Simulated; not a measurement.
# Sb2Eu2Ag2F, r2SCAN: a self-consistent calculation at fixed positions

Program: an electronic-structure code (development build), plane waves with its own PAW datasets. The cell is a crystal's, with a point defect. It was generated, and needn't be a real material.

## Input

Lengths are in Å, energies in eV and positions fractional. Keys for the starting density, mixing and convergence are left out.

```yaml
crystal:
  lattice:
    - [2.398451, 4.173497, -0.032933]
    - [-2.28215, 4.10635, -0.046137]
    - [0.023001, -0.079522, 8.229018]
  atoms:
    - { symbol: Sb, position: [0.344338, 0.305755, 0.244982] }
    - { symbol: Sb, position: [0.626849, 0.671483, 0.75793] }
    - { symbol: Eu, position: [0.969049, 0.955732, 0.001464] }
    - { symbol: Eu, position: [0.998488, 0.01878, 0.48993] }
    - { symbol: Ag, position: [0.320893, 0.320934, 0.73683] }
    - { symbol: Ag, position: [0.695823, 0.635633, 0.254157] }
    - { symbol: F, position: [0.347098, 0.208995, 0.504206] }
kpoints:
  mp_grid: { grid: [5, 5, 3], shift: [0.0, 0.5, 0.0] }
magnetization:
  spin_polarized: false
scf:
  occupations: { method: fermi_dirac }
  lower_state_search: standard
hamiltonian:
  pseudopotentials: { kind: paw }
  xc: r2scan
basis:
  ecutwfc: 500
```

## Result

- Free energy: -46564.9510 eV per cell, -6652.1359 eV per atom (its zero depends on the PAW datasets)
- Energy extrapolated to zero smearing: -46564.8237 eV per cell
- Valence electrons: 109
- k-points at the start of the run: 38
- Spin: not polarised

Electrons near each atom are the smooth valence density's integral over a sphere (radii in Å: Sb 1.40, Eu 1.40, Ag 1.40, F 0.96). The spheres may overlap, only waves up to 11 Å⁻¹ are summed, and the values aren't ionic charges.

| Atom | Electrons |
|---|---|
| Sb 1 | 13.29 |
| Sb 2 | 13.28 |
| Eu 3 | 14.66 |
| Eu 4 | 14.71 |
| Ag 5 | 18.39 |
| Ag 6 | 18.20 |
| F 7 | 6.85 |

Long-wave Fourier components of the smooth valence density, as its integral over the cell times exp(-iG·r), in electrons:

| h k l | d, Å | Re | Im |
|---|---|---|---|
| 0 0 1 | 8.228 | -7.48 | -0.96 |
| 1 1 0 | 4.138 | -9.78 | 3.24 |
| 1 0 0 | 4.124 | -5.18 | -3.18 |
| 0 0 2 | 4.114 | -22.0 | -0.28 |
| 0 1 0 | 4.024 | -0.53 | -6.86 |
| 1 1 -1 | 3.726 | 10.3 | 3.59 |
| 1 0 -1 | 3.693 | -7.36 | 11.4 |
| 1 0 1 | 3.680 | 13.8 | 3.87 |
| 1 1 1 | 3.668 | -0.48 | 3.64 |
| 0 1 -1 | 3.636 | -6.42 | 9.79 |
| 0 1 1 | 3.595 | 3.43 | 12.0 |
| 1 1 -2 | 2.946 | 30.5 | 5.30 |
| 1 0 -2 | 2.919 | 39.4 | -3.70 |
| 1 0 2 | 2.906 | 31.8 | -0.55 |

This state isn't known to be the ground state.
